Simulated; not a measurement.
# Zn2Cr4S8Ca6Si2O2, a composed functional: a self-consistent calculation at fixed positions

Program: an electronic-structure code (development build), plane waves with its own PAW datasets. The cell is a stack of two films. It was generated, and needn't be a real material.

## Input

Lengths are in Å, energies in eV and positions fractional. Keys for the starting density, mixing and convergence are left out.

```yaml
crystal:
  lattice:
    - [6.752766, 0.058276, -0.136852]
    - [3.325914, -5.925035, -0.07087]
    - [-0.242881, 0.005008, 12.342857]
  atoms:
    - { symbol: Zn, position: [0.614921, 0.634473, 0.129916] }
    - { symbol: Zn, position: [0.960789, 0.953222, 0.253329] }
    - { symbol: Cr, position: [0.454071, 0.459744, 0.447621] }
    - { symbol: Cr, position: [0.290275, 0.293687, 0.191889] }
    - { symbol: Cr, position: [0.963857, 0.450549, 0.447503] }
    - { symbol: Cr, position: [0.468962, 0.942794, 0.449547] }
    - { symbol: S, position: [0.136694, 0.13329, 0.326549] }
    - { symbol: S, position: [0.61824, 0.620151, 0.337807] }
    - { symbol: S, position: [0.606018, 0.13684, 0.321967] }
    - { symbol: S, position: [0.441465, 0.985871, 0.065922] }
    - { symbol: S, position: [0.952236, 0.961821, 0.055942] }
    - { symbol: S, position: [0.458094, 0.432142, 0.063384] }
    - { symbol: S, position: [0.154883, 0.591386, 0.332536] }
    - { symbol: S, position: [0.988214, 0.448906, 0.068468] }
    - { symbol: Ca, position: [0.478038, 0.152389, 0.691908] }
    - { symbol: Ca, position: [0.185607, 0.812663, 0.912402] }
    - { symbol: Ca, position: [0.997217, 0.672182, 0.702569] }
    - { symbol: Ca, position: [0.507202, 0.640593, 0.688412] }
    - { symbol: Ca, position: [0.679821, 0.294903, 0.904189] }
    - { symbol: Ca, position: [0.157763, 0.326493, 0.91075] }
    - { symbol: Si, position: [0.019435, 0.149577, 0.698568] }
    - { symbol: Si, position: [0.652156, 0.829285, 0.903527] }
    - { symbol: O, position: [0.687135, 0.813459, 0.591625] }
    - { symbol: O, position: [0.33743, 0.492101, 0.79952] }
kpoints:
  mp_grid: { grid: [3, 3, 2], shift: [0.5, 0.5, 0.5] }
magnetization:
  spin_polarized: false
scf:
  occupations: { method: methfessel_paxton, width: 0.1581 }
  lower_state_search: "off"
hamiltonian:
  pseudopotentials: { kind: paw }
  xc:
    exchange: { pbe: { weight: 1.0, kappa: 1.063, mu: 0.2311 } }
    correlation: pbe
basis:
  ecutwfc: 420
```

## Result

- Free energy: -40793.7501 eV per cell, -1699.7396 eV per atom (its zero depends on the PAW datasets)
- Energy extrapolated to zero smearing: -40793.7440 eV per cell
- Valence electrons: 208
- k-points at the start of the run: 9
- Spin: not polarised

Electrons near each atom are the smooth valence density's integral over a sphere (radii in Å: Zn 1.40, Cr 1.40, S 1.32, Ca 1.40, Si 1.40, O 0.95). The spheres may overlap, only waves up to 11 Å⁻¹ are summed, and the values aren't ionic charges.

| Atom | Electrons |
|---|---|
| Zn 1 | 11.49 |
| Zn 2 | 11.45 |
| Cr 3 | 13.20 |
| Cr 4 | 13.37 |
| Cr 5 | 12.97 |
| Cr 6 | 13.06 |
| S 7 | 5.42 |
| S 8 | 5.38 |
| S 9 | 5.37 |
| S 10 | 5.42 |
| S 11 | 5.38 |
| S 12 | 5.52 |
| S 13 | 5.44 |
| S 14 | 5.53 |
| Ca 15 | 8.49 |
| Ca 16 | 8.76 |
| Ca 17 | 8.56 |
| Ca 18 | 8.50 |
| Ca 19 | 8.66 |
| Ca 20 | 8.80 |
| Si 21 | 2.95 |
| Si 22 | 3.04 |
| O 23 | 5.59 |
| O 24 | 5.68 |

Long-wave Fourier components of the smooth valence density, as its integral over the cell times exp(-iG·r), in electrons:

| h k l | d, Å | Re | Im |
|---|---|---|---|
| 0 0 1 | 12.335 | -2.89 | -18.1 |
| 0 0 2 | 6.168 | 0.10 | 12.2 |
| 0 1 0 | 5.954 | -20.7 | -2.38 |
| 1 0 0 | 5.914 | -21.5 | -13.3 |
| 1 1 0 | 5.828 | -14.1 | 5.48 |
| 1 0 -1 | 5.406 | 12.6 | -2.53 |
| 0 1 -1 | 5.364 | 11.5 | -3.38 |
| 0 1 1 | 5.359 | -6.29 | -12.2 |
| 1 1 -1 | 5.343 | 22.8 | -1.08 |
| 1 0 1 | 5.263 | 9.83 | -10.6 |
| 1 1 1 | 5.199 | 9.52 | 7.72 |
| 1 0 -2 | 4.344 | -20.3 | -2.05 |
| 1 1 -2 | 4.312 | -5.14 | -33.8 |
| 0 1 -2 | 4.286 | -20.5 | 4.61 |

This state isn't known to be the ground state.
